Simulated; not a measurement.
# ZnPt, r2SCAN +U: a self-consistent calculation at fixed positions

Program: an electronic-structure code (development build), plane waves with its own PAW datasets. The cell is a known structure type with other elements put in, at an estimated volume. It was generated, and needn't be a real material.

## Input

Lengths are in Å, energies in eV and positions fractional. Keys for the starting density, mixing and convergence are left out.

```yaml
crystal:
  lattice:
    - [2.938677, 0.0, 0.0]
    - [0.0, 2.938677, 0.0]
    - [0.0, 0.0, 2.938677]
  atoms:
    - { symbol: Zn, position: [0.5, 0.5, 0.5] }
    - { symbol: Pt, position: [0.0, 0.0, 0.0] }
kpoints:
  mp_grid: { grid: [6, 6, 6], shift: [0.0, 0.0, 0.0] }
magnetization:
  spin_polarized: false
scf:
  occupations: { method: fermi_dirac }
  lower_state_search: "off"
hamiltonian:
  pseudopotentials: { kind: paw }
  xc: r2scan
  hubbard:
    projectors: all-electron-ortho-atomic
    sites: [{ species: Zn, l: d, u_eff: 7.57 }]
basis:
  ecutwfc: 500
```

## Result

- Free energy: -15863.2681 eV per cell, -7931.6340 eV per atom (its zero depends on the PAW datasets)
- Energy extrapolated to zero smearing: -15863.2535 eV per cell
- Valence electrons: 30
- k-points at the start of the run: 20
- Spin: not polarised

Electrons near each atom are the smooth valence density's integral over a sphere (radii in Å: Zn 1.40, Pt 1.40). The spheres may overlap, only waves up to 11 Å⁻¹ are summed, and the values aren't ionic charges.

| Atom | Electrons |
|---|---|
| Zn 1 | 12.01 |
| Pt 2 | 17.46 |

Eigenvalues of the Hubbard occupation matrices (for one spin):

- Zn 1 3d: 1.00 1.00 1.00 1.00 1.00

Long-wave Fourier components of the smooth valence density, as the integral over the cell of the density times exp(-iG·r), in electrons:

| h k l | d, Å | Re | Im |
|---|---|---|---|
| 0 0 1 | 2.939 | 2.32 | 0.00 |
| 0 1 0 | 2.939 | 2.32 | 0.00 |
| 1 0 0 | 2.939 | 2.32 | 0.00 |
| 0 1 1 | 2.078 | 13.4 | 0.00 |
| 0 1 -1 | 2.078 | 13.4 | 0.00 |
| 1 0 1 | 2.078 | 13.4 | 0.00 |
| 1 0 -1 | 2.078 | 13.4 | 0.00 |
| 1 1 0 | 2.078 | 13.4 | 0.00 |
| 1 -1 0 | 2.078 | 13.4 | 0.00 |
| 1 1 1 | 1.697 | -0.95 | 0.00 |
| 1 1 -1 | 1.697 | -0.95 | 0.00 |
| 1 -1 1 | 1.697 | -0.95 | 0.00 |
| 1 -1 -1 | 1.697 | -0.95 | 0.00 |
| 0 0 2 | 1.469 | 7.90 | 0.00 |

This state isn't known to be the ground state.
